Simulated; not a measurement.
# Ti2C2Nd, a composed functional +U: a self-consistent calculation at fixed positions

Program: an electronic-structure code (development build), plane waves with its own PAW datasets. The cell is a stack of two films. It was generated, and needn't be a real material.

## Input

Lengths are in Å, energies in eV and positions fractional. Keys for the starting density, mixing and convergence are left out.

```yaml
crystal:
  lattice:
    - [3.288277, -0.010684, 0.019368]
    - [0.013423, -4.134684, -0.04211]
    - [0.038508, 0.066637, 6.656977]
  atoms:
    - { symbol: Ti, position: [0.323914, 0.550131, 0.124682], spin: 1.0 }
    - { symbol: Ti, position: [0.899371, 0.091822, 0.246195], spin: 1.0 }
    - { symbol: C, position: [0.399812, 0.074254, 0.765637] }
    - { symbol: C, position: [0.439342, 0.108786, 0.575423] }
    - { symbol: Nd, position: [0.932984, 0.63856, 0.671383], spin: 3.0 }
kpoints:
  mp_grid: { grid: [6, 4, 3], shift: [0.5, 0.5, 0.5] }
magnetization:
  spin_polarized: true
scf:
  occupations: { method: gaussian, width: 0.105 }
  lower_state_search: full
hamiltonian:
  pseudopotentials: { kind: paw }
  xc: { exchange: r2scan, correlation: pbe }
  hubbard:
    projectors: all-electron-ortho-atomic
    sites: [{ species: Ti, l: d, u_eff: 3.11 }]
basis:
  ecutwfc: 500
```

## Result

- Free energy: -12848.8287 eV per cell, -2569.7657 eV per atom (its zero depends on the PAW datasets)
- Energy extrapolated to zero smearing: -12848.8218 eV per cell
- Valence electrons: 46
- k-points at the start of the run: 36
- Spin: collinear
- Total spin moment of the cell: about 3.9 μB

Electrons near each atom are the smooth valence density's integral over a sphere (radii in Å: Ti 1.40, C 1.06, Nd 1.40). The spheres may overlap, only waves up to 11 Å⁻¹ are summed, and the values aren't ionic charges. The spin moments are the program's own, from other spheres that don't overlap.

| Atom | Electrons | Spin moment, μB |
|---|---|---|
| Ti 1 | 10.83 | 1.65 |
| Ti 2 | 10.79 | -1.59 |
| C 3 | 4.24 | -0.01 |
| C 4 | 4.25 | 0.03 |
| Nd 5 | 11.60 | 3.12 |

Long-wave Fourier components of the smooth valence density, as its integral over the cell times exp(-iG·r), in electrons:

| h k l | d, Å | Re | Im |
|---|---|---|---|
| 0 0 1 | 6.656 | -0.59 | -2.66 |
| 0 1 0 | 4.134 | -1.73 | 1.50 |
| 0 1 -1 | 3.544 | 1.27 | 2.57 |
| 0 1 1 | 3.480 | -10.5 | -1.95 |
| 0 0 2 | 3.328 | -13.0 | -16.0 |
| 1 0 0 | 3.288 | 4.97 | -1.84 |
| 1 0 1 | 2.962 | -3.97 | -6.38 |
| 1 0 -1 | 2.934 | -2.34 | -3.79 |
| 0 1 -2 | 2.618 | -8.93 | -6.68 |
| 1 1 0 | 2.582 | 2.22 | 7.47 |
| 0 1 2 | 2.567 | -0.03 | 9.33 |
| 1 -1 0 | 2.565 | -0.17 | 3.71 |
| 1 -1 1 | 2.411 | 18.0 | 2.59 |
| 1 1 -1 | 2.410 | 4.81 | 16.7 |

This state isn't known to be the ground state. An open f shell has many self-consistent states, and a run often ends in a higher one.
